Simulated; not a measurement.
# La2Si4Al2, PBE: a self-consistent calculation at fixed positions

Program: an electronic-structure code (development build), plane waves with its own PAW datasets. The cell is a slab in vacuum. It was generated, and needn't be a real material.

## Input

Lengths are in Å, energies in eV and positions fractional. Keys for the starting density, mixing and convergence are left out.

```yaml
crystal:
  lattice:
    - [4.295583, 0.0, 0.0]
    - [2.158518, 3.72279, 0.0]
    - [0.0, 0.0, 20.813611]
  atoms:
    - { symbol: La, position: [0.097683, 0.938226, 0.256993] }
    - { symbol: La, position: [0.955656, 0.003018, 0.050942] }
    - { symbol: Si, position: [0.338836, 0.383217, 0.169973] }
    - { symbol: Si, position: [0.642177, 0.663097, 0.144224] }
    - { symbol: Si, position: [0.25482, 0.240993, 0.36264] }
    - { symbol: Si, position: [0.678249, 0.590588, 0.511313] }
    - { symbol: Al, position: [0.294676, 0.357122, 0.485678] }
    - { symbol: Al, position: [0.605731, 0.752937, 0.393536] }
kpoints:
  mp_grid: { grid: [5, 5, 1], shift: [0.5, 0.5, 0.0] }
magnetization:
  spin_polarized: false
scf:
  occupations: { method: fermi_dirac }
  lower_state_search: "off"
hamiltonian:
  pseudopotentials: { kind: paw }
  xc: pbe
basis:
  ecutwfc: 420
```

## Result

- Free energy: -16116.5356 eV per cell, -2014.5670 eV per atom (its zero depends on the PAW datasets)
- Energy extrapolated to zero smearing: -16116.4387 eV per cell
- Valence electrons: 44
- k-points at the start of the run: 13
- Spin: not polarised

Electrons near each atom are the smooth valence density's integral over a sphere (radii in Å: La 1.40, Si 1.40, Al 1.40). The spheres may overlap, only waves up to 11 Å⁻¹ are summed, and the values aren't ionic charges.

| Atom | Electrons |
|---|---|
| La 1 | 8.28 |
| La 2 | 8.15 |
| Si 3 | 3.43 |
| Si 4 | 3.40 |
| Si 5 | 3.59 |
| Si 6 | 3.27 |
| Al 7 | 2.10 |
| Al 8 | 2.39 |

Long-wave Fourier components of the smooth valence density, as its integral over the cell times exp(-iG·r), in electrons:

| h k l | d, Å | Re | Im |
|---|---|---|---|
| 0 0 1 | 20.814 | 2.34 | -25.3 |
| 0 0 2 | 10.407 | 1.40 | -5.64 |
| 0 0 3 | 6.938 | -1.57 | -3.28 |
| 0 0 4 | 5.203 | 5.91 | -5.13 |
| 0 0 5 | 4.163 | -1.89 | -6.20 |
| 1 1 0 | 3.725 | 6.40 | -1.61 |
| 0 1 0 | 3.723 | 6.26 | 1.65 |
| 1 0 0 | 3.716 | 5.60 | -2.43 |
| 1 1 1 | 3.667 | 5.58 | -1.66 |
| 1 1 -1 | 3.667 | 7.37 | 7.16 |
| 0 1 1 | 3.665 | 6.66 | -4.55 |
| 0 1 -1 | 3.665 | 4.17 | 5.41 |
| 1 0 1 | 3.658 | 0.99 | -2.13 |
| 1 0 -1 | 3.658 | 9.18 | 5.48 |

This state isn't known to be the ground state.
